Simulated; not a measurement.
# MnH2Te4, r2SCAN: a self-consistent calculation at fixed positions

Program: an electronic-structure code (development build), plane waves with its own PAW datasets. The cell is a known structure type with other elements put in, at an estimated volume. It was generated, and needn't be a real material.

## Input

Lengths are in Å, energies in eV and positions fractional. Keys for the starting density, mixing and convergence are left out.

```yaml
crystal:
  lattice:
    - [2.001186, 3.466152, 0.0]
    - [-2.001186, 3.466152, 0.0]
    - [0.0, -2.310768, 12.594186]
  atoms:
    - { symbol: Mn, position: [0.0, 0.0, 0.0] }
    - { symbol: H, position: [0.4249, 0.4249, 0.2747] }
    - { symbol: H, position: [0.5751, 0.5751, 0.7253] }
    - { symbol: Te, position: [0.1333, 0.1333, 0.3999] }
    - { symbol: Te, position: [0.8667, 0.8667, 0.6001] }
    - { symbol: Te, position: [0.2944, 0.2944, 0.8832] }
    - { symbol: Te, position: [0.7056, 0.7056, 0.1168] }
kpoints:
  mp_grid: { grid: [5, 5, 2], shift: [0.0, 0.0, 0.5] }
magnetization:
  spin_polarized: false
scf:
  occupations: { method: cold, width: 0.0908 }
  lower_state_search: "off"
hamiltonian:
  pseudopotentials: { kind: paw }
  xc: r2scan
basis:
  ecutwfc: 500
```

## Result

- Free energy: -31908.9092 eV per cell, -4558.4156 eV per atom (its zero depends on the PAW datasets)
- Energy extrapolated to zero smearing: -31908.9065 eV per cell
- Valence electrons: 81
- k-points at the start of the run: 15
- Spin: not polarised

Electrons near each atom are the smooth valence density's integral over a sphere (radii in Å: Mn 1.40, H 0.66, Te 1.40). The spheres may overlap, only waves up to 11 Å⁻¹ are summed, and the values aren't ionic charges.

| Atom | Electrons |
|---|---|
| Mn 1 | 14.32 |
| H 2 | 0.46 |
| H 3 | 0.46 |
| Te 4 | 13.76 |
| Te 5 | 13.76 |
| Te 6 | 14.00 |
| Te 7 | 14.00 |

Long-wave Fourier components of the smooth valence density, as its integral over the cell times exp(-iG·r), in electrons:

| h k l | d, Å | Re | Im |
|---|---|---|---|
| 0 0 1 | 12.594 | 12.3 | 0.00 |
| 0 0 2 | 6.297 | 23.3 | 0.00 |
| 0 0 3 | 4.198 | 6.28 | 0.00 |
| 0 1 0 | 3.452 | 18.1 | 0.00 |
| 1 0 0 | 3.452 | 18.1 | 0.00 |
| 1 1 -1 | 3.452 | 18.1 | 0.00 |
| 0 1 -1 | 3.409 | -7.73 | 0.00 |
| 1 0 -1 | 3.409 | -7.73 | 0.00 |
| 1 1 0 | 3.409 | -7.73 | 0.00 |
| 0 1 1 | 3.254 | -0.17 | 0.00 |
| 1 0 1 | 3.254 | -0.17 | 0.00 |
| 1 1 -2 | 3.254 | -0.17 | 0.00 |
| 0 1 -2 | 3.151 | -17.2 | 0.00 |
| 1 0 -2 | 3.151 | -17.2 | 0.00 |

This state isn't known to be the ground state.
